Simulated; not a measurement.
# K3Ge2As4, r2SCAN: a self-consistent calculation at fixed positions

Program: an electronic-structure code (development build), plane waves with its own PAW datasets. The cell is a crystal's, with a point defect. It was generated, and needn't be a real material.

## Input

Lengths are in Å, energies in eV and positions fractional. Keys for the starting density, mixing and convergence are left out.

```yaml
crystal:
  lattice:
    - [0.101956, -0.076645, 6.738181]
    - [6.67825, -3.617697, 3.513705]
    - [6.562502, 3.591614, -3.30674]
  atoms:
    - { symbol: K, position: [0.331224, 0.015069, 0.686166] }
    - { symbol: K, position: [0.659069, 0.970048, 0.314852] }
    - { symbol: K, position: [0.15782, 0.67452, 0.040662] }
    - { symbol: Ge, position: [0.248942, 0.497744, 0.506055] }
    - { symbol: Ge, position: [0.760239, 0.479761, 0.490428] }
    - { symbol: As, position: [0.313097, 0.789066, 0.412199] }
    - { symbol: As, position: [0.687378, 0.20649, 0.575714] }
    - { symbol: As, position: [0.162935, 0.416658, 0.780448] }
    - { symbol: As, position: [0.826966, 0.580274, 0.233739] }
kpoints:
  mp_grid: { grid: [4, 3, 3], shift: [0.5, 0.0, 0.5] }
magnetization:
  spin_polarized: false
scf:
  occupations: { method: cold, width: 0.1631 }
  lower_state_search: "off"
hamiltonian:
  pseudopotentials: { kind: paw }
  xc: r2scan
basis:
  ecutwfc: 500
```

## Result

- Free energy: -32693.9084 eV per cell, -3632.6565 eV per atom (its zero depends on the PAW datasets)
- Energy extrapolated to zero smearing: -32693.9192 eV per cell
- Valence electrons: 115
- k-points at the start of the run: 18
- Spin: not polarised

Electrons near each atom are the smooth valence density's integral over a sphere (radii in Å: K 1.40, Ge 1.40, As 1.40). The spheres may overlap, only waves up to 11 Å⁻¹ are summed, and the values aren't ionic charges.

| Atom | Electrons |
|---|---|
| K 1 | 7.82 |
| K 2 | 7.83 |
| K 3 | 7.82 |
| Ge 4 | 12.92 |
| Ge 5 | 13.03 |
| As 6 | 13.92 |
| As 7 | 14.01 |
| As 8 | 14.00 |
| As 9 | 14.16 |

Long-wave Fourier components of the smooth valence density, as its integral over the cell times exp(-iG·r), in electrons:

| h k l | d, Å | Re | Im |
|---|---|---|---|
| 0 1 1 | 6.618 | 36.4 | 9.29 |
| 0 1 0 | 6.287 | -30.3 | 5.40 |
| 0 0 1 | 6.269 | -43.4 | -3.29 |
| 1 1 0 | 6.078 | -6.83 | 5.04 |
| 1 0 -1 | 5.929 | -5.20 | -7.59 |
| 1 1 -1 | 4.953 | -4.16 | 7.14 |
| 1 0 0 | 4.841 | 0.35 | -5.45 |
| 1 2 0 | 4.014 | 25.5 | 0.62 |
| 1 1 1 | 3.945 | -23.6 | 4.04 |
| 1 0 -2 | 3.919 | -19.7 | -2.73 |
| 1 -1 -1 | 3.871 | 30.4 | -1.84 |
| 0 2 1 | 3.758 | -21.6 | -5.16 |
| 0 1 2 | 3.746 | -23.6 | 0.36 |
| 1 2 1 | 3.744 | 2.85 | 2.82 |

This state isn't known to be the ground state.
